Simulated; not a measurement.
# Cu2Ga2Se4, revPBE +U: a self-consistent calculation at fixed positions

Program: an electronic-structure code (development build), plane waves with its own PAW datasets. The cell is a known structure type with other elements put in, at an estimated volume. It was generated, and needn't be a real material.

## Input

Lengths are in Å, energies in eV and positions fractional. Keys for the starting density, mixing and convergence are left out.

```yaml
crystal:
  lattice:
    - [0.0, 5.648207, 0.0]
    - [5.648207, 0.0, 0.0]
    - [2.824103, 2.824103, -5.531744]
  atoms:
    - { symbol: Cu, position: [0.0, 0.0, 0.0], spin: 1, spin_axis: [-0.19935, -0.75609, 0.62337] }
    - { symbol: Cu, position: [0.75, 0.25, 0.5], spin: 1, spin_axis: [0.15487, 0.93058, 0.33172] }
    - { symbol: Ga, position: [0.5, 0.5, 0.0] }
    - { symbol: Ga, position: [0.25, 0.75, 0.5] }
    - { symbol: Se, position: [0.375, 0.37885, 0.75] }
    - { symbol: Se, position: [0.62115, 0.125, 0.25] }
    - { symbol: Se, position: [0.875, 0.87115, 0.75] }
    - { symbol: Se, position: [0.12885, 0.625, 0.25] }
kpoints:
  mp_grid: { grid: [4, 4, 3], shift: [0.5, 0.5, 0.5] }
magnetization:
  noncollinear: true
  spin_orbit: false
scf:
  occupations: { method: gaussian, width: 0.0302 }
hamiltonian:
  pseudopotentials: { kind: paw }
  xc: revpbe
  hubbard:
    projectors: all-electron-ortho-atomic
    sites: [{ species: Cu, l: d, u_eff: 3.05 }]
basis:
  ecutwfc: 420
```

## Result

- Free energy: -42728.5670 eV per cell, -5341.0709 eV per atom (its zero depends on the PAW datasets)
- Energy extrapolated to zero smearing: -42728.5670 eV per cell
- Valence electrons: 128
- k-points at the start of the run: 48
- Spin: spinor wavefunctions, with every site's spin moment under 0.01 μB

Electrons near each atom are the smooth valence density's integral over a sphere (radii in Å: Cu 1.40, Ga 1.40, Se 1.40). The spheres may overlap, only waves up to 11 Å⁻¹ are summed, and the values aren't ionic charges.

| Atom | Electrons |
|---|---|
| Cu 1 | 18.54 |
| Cu 2 | 18.54 |
| Ga 3 | 12.11 |
| Ga 4 | 12.11 |
| Se 5 | 15.15 |
| Se 6 | 15.15 |
| Se 7 | 15.15 |
| Se 8 | 15.15 |

Eigenvalues of the Hubbard occupation matrices (spin and orbital together):

- Cu 1 3d: 0.98 0.98 0.99 0.99 0.99 0.99 0.99 0.99 0.99 0.99
- Cu 2 3d: 0.98 0.98 0.99 0.99 0.99 0.99 0.99 0.99 0.99 0.99

Long-wave Fourier components of the smooth valence density, as its integral over the cell times exp(-iG·r), in electrons:

| h k l | d, Å | Re | Im |
|---|---|---|---|
| 0 1 0 | 5.031 | 5.59 | -5.59 |
| 1 0 0 | 5.031 | 5.59 | 5.59 |
| 0 1 1 | 5.030 | 5.59 | 5.59 |
| 1 0 1 | 5.030 | 5.59 | -5.59 |
| 1 1 0 | 3.238 | 48.9 | 45.7 |
| 1 -1 1 | 3.238 | 48.9 | 45.7 |
| 1 -1 -1 | 3.238 | 48.9 | -45.7 |
| 1 1 2 | 3.238 | 48.9 | -45.7 |
| 0 1 -1 | 3.088 | 6.08 | 6.08 |
| 1 0 -1 | 3.088 | 6.08 | -6.08 |
| 0 1 2 | 3.088 | 6.08 | -6.08 |
| 1 0 2 | 3.088 | 6.08 | 6.08 |
| 0 2 1 | 2.824 | 4.11 | 0.00 |
| 2 0 1 | 2.824 | 4.11 | 0.00 |

This state isn't known to be the ground state.
